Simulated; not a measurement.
# Zn4AsO10, PBE: a self-consistent calculation at fixed positions

Program: an electronic-structure code (development build), plane waves with its own PAW datasets. The cell is a crystal's, with a point defect. It was generated, and needn't be a real material.

## Input

Lengths are in Å, energies in eV and positions fractional. Keys for the starting density, mixing and convergence are left out.

```yaml
crystal:
  lattice:
    - [5.825244, -0.096328, 0.060474]
    - [1.423254, 6.903897, 0.133965]
    - [-0.146371, -1.402408, 5.576042]
  atoms:
    - { symbol: Zn, position: [0.744283, 0.490935, 0.385235] }
    - { symbol: Zn, position: [0.259117, 0.487903, 0.612817] }
    - { symbol: Zn, position: [0.262093, 0.166139, 0.008148] }
    - { symbol: Zn, position: [0.747559, 0.791746, 0.962498] }
    - { symbol: As, position: [0.275975, 0.702994, 0.152943] }
    - { symbol: O, position: [0.059072, 0.131424, 0.758452] }
    - { symbol: O, position: [0.98707, 0.838453, 0.260567] }
    - { symbol: O, position: [0.636782, 0.148268, 0.939941] }
    - { symbol: O, position: [0.402311, 0.878006, 0.052786] }
    - { symbol: O, position: [0.596514, 0.335192, 0.583208] }
    - { symbol: O, position: [0.401407, 0.628862, 0.406577] }
    - { symbol: O, position: [0.267842, 0.484491, 0.96794] }
    - { symbol: O, position: [0.728413, 0.524224, 0.018416] }
    - { symbol: O, position: [0.128371, 0.303808, 0.365309] }
    - { symbol: O, position: [0.905766, 0.7236, 0.653702] }
kpoints:
  mp_grid: { grid: [3, 3, 3], shift: [0.5, 0.0, 0.0] }
magnetization:
  spin_polarized: false
scf:
  occupations: { method: fermi_dirac }
  lower_state_search: "off"
hamiltonian:
  pseudopotentials: { kind: paw }
  xc: pbe
basis:
  ecutwfc: 420
```

## Result

- Free energy: -23784.8110 eV per cell, -1585.6541 eV per atom (its zero depends on the PAW datasets)
- Energy extrapolated to zero smearing: -23784.4533 eV per cell
- Valence electrons: 123
- k-points at the start of the run: 14
- Spin: not polarised

Electrons near each atom are the smooth valence density's integral over a sphere (radii in Å: Zn 1.40, As 1.40, O 0.95). The spheres may overlap, only waves up to 11 Å⁻¹ are summed, and the values aren't ionic charges.

| Atom | Electrons |
|---|---|
| Zn 1 | 11.13 |
| Zn 2 | 11.57 |
| Zn 3 | 11.41 |
| Zn 4 | 11.45 |
| As 5 | 16.04 |
| O 6 | 5.27 |
| O 7 | 5.52 |
| O 8 | 5.20 |
| O 9 | 5.70 |
| O 10 | 5.33 |
| O 11 | 5.73 |
| O 12 | 5.74 |
| O 13 | 5.35 |
| O 14 | 5.41 |
| O 15 | 5.39 |

Long-wave Fourier components of the smooth valence density, as its integral over the cell times exp(-iG·r), in electrons:

| h k l | d, Å | Re | Im |
|---|---|---|---|
| 0 1 0 | 6.746 | -23.8 | 12.2 |
| 1 0 0 | 5.722 | -3.38 | -14.2 |
| 0 0 1 | 5.601 | 17.0 | -7.85 |
| 0 1 -1 | 4.890 | 9.06 | 4.00 |
| 1 1 0 | 4.835 | 0.25 | 2.40 |
| 1 0 1 | 4.068 | -13.6 | -2.98 |
| 1 -1 0 | 4.008 | 12.5 | 0.81 |
| 1 0 -1 | 3.940 | -1.00 | -7.28 |
| 1 1 -1 | 3.934 | -0.65 | 7.55 |
| 0 1 1 | 3.896 | 35.8 | 12.7 |
| 1 -1 1 | 3.533 | -3.76 | 11.6 |
| 1 1 1 | 3.436 | -26.9 | -13.9 |
| 0 2 0 | 3.373 | -8.19 | -6.58 |
| 0 2 -1 | 3.232 | -18.4 | -14.6 |

This state isn't known to be the ground state.
